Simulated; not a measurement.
# Bi4O7Co, a composed functional: a self-consistent calculation at fixed positions

Program: an electronic-structure code (development build), plane waves with its own PAW datasets. The cell is a crystal's, with a point defect. It was generated, and needn't be a real material.

## Input

Lengths are in Å, energies in eV and positions fractional. Keys for the starting density, mixing and convergence are left out.

```yaml
crystal:
  lattice:
    - [-0.005897, 5.097378, 3.5e-05]
    - [6.159339, -2.555813, -0.003342]
    - [1.70072, -0.002001, -5.282602]
  atoms:
    - { symbol: Bi, position: [0.486006, 0.491518, 0.002567] }
    - { symbol: Bi, position: [0.996767, 0.493785, 0.497611] }
    - { symbol: Bi, position: [0.261582, 0.995844, 0.75063] }
    - { symbol: Bi, position: [0.74866, 0.012205, 0.2438] }
    - { symbol: O, position: [0.238973, 0.356879, 0.347337] }
    - { symbol: O, position: [0.886825, 0.639398, 0.162446] }
    - { symbol: O, position: [0.7516, 0.640606, 0.657795] }
    - { symbol: O, position: [0.129473, 0.361881, 0.851394] }
    - { symbol: O, position: [0.524457, 0.186732, 0.024831] }
    - { symbol: Co, position: [0.319449, 0.822494, 0.465919] }
    - { symbol: O, position: [0.495223, 0.813592, 0.974358] }
    - { symbol: O, position: [0.683414, 0.193075, 0.522256] }
kpoints:
  mp_grid: { grid: [4, 3, 4], shift: [0.5, 0.5, 0.5] }
magnetization:
  spin_polarized: false
scf:
  occupations: { method: fermi_dirac }
  lower_state_search: "off"
hamiltonian:
  pseudopotentials: { kind: paw }
  xc: { exchange: pbe, correlation: lyp }
basis:
  ecutwfc: 420
```

## Result

- Free energy: -58611.7862 eV per cell, -4884.3155 eV per atom (its zero depends on the PAW datasets)
- Energy extrapolated to zero smearing: -58611.7197 eV per cell
- Valence electrons: 119
- k-points at the start of the run: 24
- Spin: not polarised

Electrons near each atom are the smooth valence density's integral over a sphere (radii in Å: Bi 1.40, O 0.95, Co 1.39). The spheres may overlap, only waves up to 11 Å⁻¹ are summed, and the values aren't ionic charges.

| Atom | Electrons |
|---|---|
| Bi 1 | 13.25 |
| Bi 2 | 13.50 |
| Bi 3 | 12.88 |
| Bi 4 | 12.97 |
| O 5 | 5.72 |
| O 6 | 5.68 |
| O 7 | 5.65 |
| O 8 | 5.73 |
| O 9 | 5.74 |
| Co 10 | 17.51 |
| O 11 | 5.71 |
| O 12 | 5.76 |

Long-wave Fourier components of the smooth valence density, as its integral over the cell times exp(-iG·r), in electrons:

| h k l | d, Å | Re | Im |
|---|---|---|---|
| 0 1 0 | 5.859 | -1.10 | 7.05 |
| 0 0 1 | 5.282 | -9.08 | -2.99 |
| 0 1 1 | 4.707 | -2.98 | -9.15 |
| 1 -1 0 | 4.678 | -18.5 | 0.48 |
| 1 0 0 | 4.670 | -11.7 | -9.06 |
| 1 -1 -1 | 3.737 | 14.2 | -1.25 |
| 1 0 1 | 3.733 | -3.80 | 7.15 |
| 0 1 -1 | 3.434 | -4.22 | -7.10 |
| 1 -1 1 | 3.307 | 39.9 | 3.98 |
| 1 0 -1 | 3.304 | -27.0 | 7.48 |
| 1 -2 0 | 3.104 | -20.1 | 6.80 |
| 1 1 0 | 3.097 | -7.75 | -5.70 |
| 1 -2 -1 | 3.017 | -25.4 | -7.60 |
| 1 1 1 | 3.010 | 20.6 | 6.83 |

This state isn't known to be the ground state.
